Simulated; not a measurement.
# Yb2Cs2Se6Zn2, r2SCAN: a self-consistent calculation at fixed positions

Program: an electronic-structure code (development build), plane waves with its own PAW datasets. The cell is a slab in vacuum. It was generated, and needn't be a real material.

## Input

Lengths are in Å, energies in eV and positions fractional. Keys for the starting density, mixing and convergence are left out.

```yaml
crystal:
  lattice:
    - [8.215257, 0.0, 0.0]
    - [-1.016294, -3.987665, 0.0]
    - [0.0, 0.0, 22.033699]
  atoms:
    - { symbol: Yb, position: [0.99629, 0.996134, 0.073519] }
    - { symbol: Yb, position: [0.00157, 0.993342, 0.32469] }
    - { symbol: Cs, position: [0.521573, 0.234529, 0.44541] }
    - { symbol: Cs, position: [0.498584, 0.750262, 0.202524] }
    - { symbol: Se, position: [0.231011, 0.618634, 0.04508] }
    - { symbol: Se, position: [0.779373, 0.402143, 0.293927] }
    - { symbol: Se, position: [0.761518, 0.374633, 0.10374] }
    - { symbol: Se, position: [0.232776, 0.591422, 0.3533] }
    - { symbol: Se, position: [0.881194, 0.908695, 0.441917] }
    - { symbol: Se, position: [0.106173, 0.030735, 0.199519] }
    - { symbol: Zn, position: [0.070451, 0.498438, 0.444737] }
    - { symbol: Zn, position: [0.911232, 0.440724, 0.202816] }
kpoints:
  mp_grid: { grid: [3, 5, 1], shift: [0.0, 0.0, 0.0] }
magnetization:
  spin_polarized: false
scf:
  occupations: { method: gaussian, width: 0.2608 }
  lower_state_search: standard
hamiltonian:
  pseudopotentials: { kind: paw }
  xc: r2scan
basis:
  ecutwfc: 500
```

## Result

- Free energy: -78518.4764 eV per cell, -6543.2064 eV per atom (its zero depends on the PAW datasets)
- Energy extrapolated to zero smearing: -78518.2831 eV per cell
- Valence electrons: 186
- k-points at the start of the run: 8
- Spin: not polarised

Electrons near each atom are the smooth valence density's integral over a sphere (radii in Å: Yb 1.40, Cs 1.40, Se 1.40, Zn 1.40). The spheres may overlap, only waves up to 11 Å⁻¹ are summed, and the values aren't ionic charges.

| Atom | Electrons |
|---|---|
| Yb 1 | 21.91 |
| Yb 2 | 22.03 |
| Cs 3 | 6.68 |
| Cs 4 | 6.68 |
| Se 5 | 14.90 |
| Se 6 | 15.23 |
| Se 7 | 15.06 |
| Se 8 | 15.12 |
| Se 9 | 15.09 |
| Se 10 | 15.11 |
| Zn 11 | 11.15 |
| Zn 12 | 11.41 |

Long-wave Fourier components of the smooth valence density, as its integral over the cell times exp(-iG·r), in electrons:

| h k l | d, Å | Re | Im |
|---|---|---|---|
| 0 0 1 | 22.034 | 1.35 | -121 |
| 0 0 2 | 11.017 | -2.09 | 2.77 |
| 1 0 0 | 7.961 | 79.8 | 3.17 |
| 1 0 1 | 7.487 | 8.08 | -57.1 |
| 1 0 -1 | 7.487 | -4.67 | 48.7 |
| 0 0 3 | 7.345 | 12.5 | -47.5 |
| 1 0 2 | 6.452 | 5.30 | -7.09 |
| 1 0 -2 | 6.452 | -8.65 | -11.4 |
| 0 0 4 | 5.508 | -8.95 | -20.5 |
| 1 0 3 | 5.398 | 5.90 | -39.3 |
| 1 0 -3 | 5.398 | 15.2 | 4.59 |
| 1 0 4 | 4.530 | -8.09 | -16.1 |
| 1 0 -4 | 4.530 | -3.22 | 16.3 |
| 0 0 5 | 4.407 | -16.1 | -30.4 |

This state isn't known to be the ground state.
